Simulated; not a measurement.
# I6Cs2Te, a composed functional: a self-consistent calculation at fixed positions

Program: an electronic-structure code (development build), plane waves with its own PAW datasets. The cell is a slab in vacuum. It was generated, and needn't be a real material.

## Input

Lengths are in Å, energies in eV and positions fractional. Keys for the starting density, mixing and convergence are left out.

```yaml
crystal:
  lattice:
    - [11.373117, 0.0, 0.0]
    - [-0.002383, 8.218362, 0.0]
    - [0.0, 0.0, 19.11909365]
  atoms:
    - { symbol: I, position: [0.125111, 0.125169, 0.55153126] }
    - { symbol: I, position: [0.378806, 0.878672, 0.44639503] }
    - { symbol: I, position: [0.619319, 0.120655, 0.551751] }
    - { symbol: I, position: [0.870145, 0.875836, 0.44458174] }
    - { symbol: I, position: [0.633352, 0.62022, 0.55357323] }
    - { symbol: I, position: [0.126443, 0.629884, 0.55541826] }
    - { symbol: Cs, position: [0.380876, 0.378233, 0.4454013] }
    - { symbol: Cs, position: [0.876155, 0.370441, 0.44787951] }
    - { symbol: Te, position: [0.127857, 0.884867, 0.44610122] }
kpoints:
  mp_grid: { grid: [2, 3, 1], shift: [0.5, 0.0, 0.0] }
magnetization:
  spin_polarized: false
scf:
  occupations: { method: fermi_dirac }
  lower_state_search: "off"
hamiltonian:
  pseudopotentials: { kind: paw }
  xc: { exchange: r2scan, correlation: pbesol }
efield:
  axis: 3
  dipole_correction: true
  amplitude: -0.283
basis:
  ecutwfc: 500
```

## Result

- Free energy: -63628.1063 eV per cell, -7069.7896 eV per atom (its zero depends on the PAW datasets)
- Energy extrapolated to zero smearing: -63628.0019 eV per cell
- Valence electrons: 136
- k-points at the start of the run: 3
- Spin: not polarised

Electrons near each atom are the smooth valence density's integral over a sphere (radii in Å: I 1.40, Cs 1.40, Te 1.40). The spheres may overlap, only waves up to 11 Å⁻¹ are summed, and the values aren't ionic charges.

| Atom | Electrons |
|---|---|
| I 1 | 15.04 |
| I 2 | 15.07 |
| I 3 | 15.01 |
| I 4 | 15.07 |
| I 5 | 15.01 |
| I 6 | 15.04 |
| Cs 7 | 6.68 |
| Cs 8 | 6.68 |
| Te 9 | 13.87 |

Long-wave Fourier components of the smooth valence density, as its integral over the cell times exp(-iG·r), in electrons:

| h k l | d, Å | Re | Im |
|---|---|---|---|
| 0 0 1 | 19.119 | -126 | 0.22 |
| 1 0 0 | 11.373 | 9.55 | -9.72 |
| 1 0 1 | 9.774 | -12.1 | 5.84 |
| 1 0 -1 | 9.774 | -5.57 | 12.2 |
| 0 0 2 | 9.559 | 99.3 | -0.77 |
| 0 1 0 | 8.218 | 23.5 | 21.6 |
| 0 1 1 | 7.550 | -15.3 | -28.1 |
| 0 1 -1 | 7.550 | -28.6 | -11.8 |
| 1 0 2 | 7.318 | 12.8 | -1.41 |
| 1 0 -2 | 7.318 | 0.99 | -12.9 |
| 1 -1 0 | 6.662 | 0.53 | -15.0 |
| 1 1 0 | 6.660 | 12.6 | -1.06 |
| 0 0 3 | 6.373 | -62.4 | 1.76 |
| 1 -1 1 | 6.291 | -4.16 | 13.2 |

This state isn't known to be the ground state.
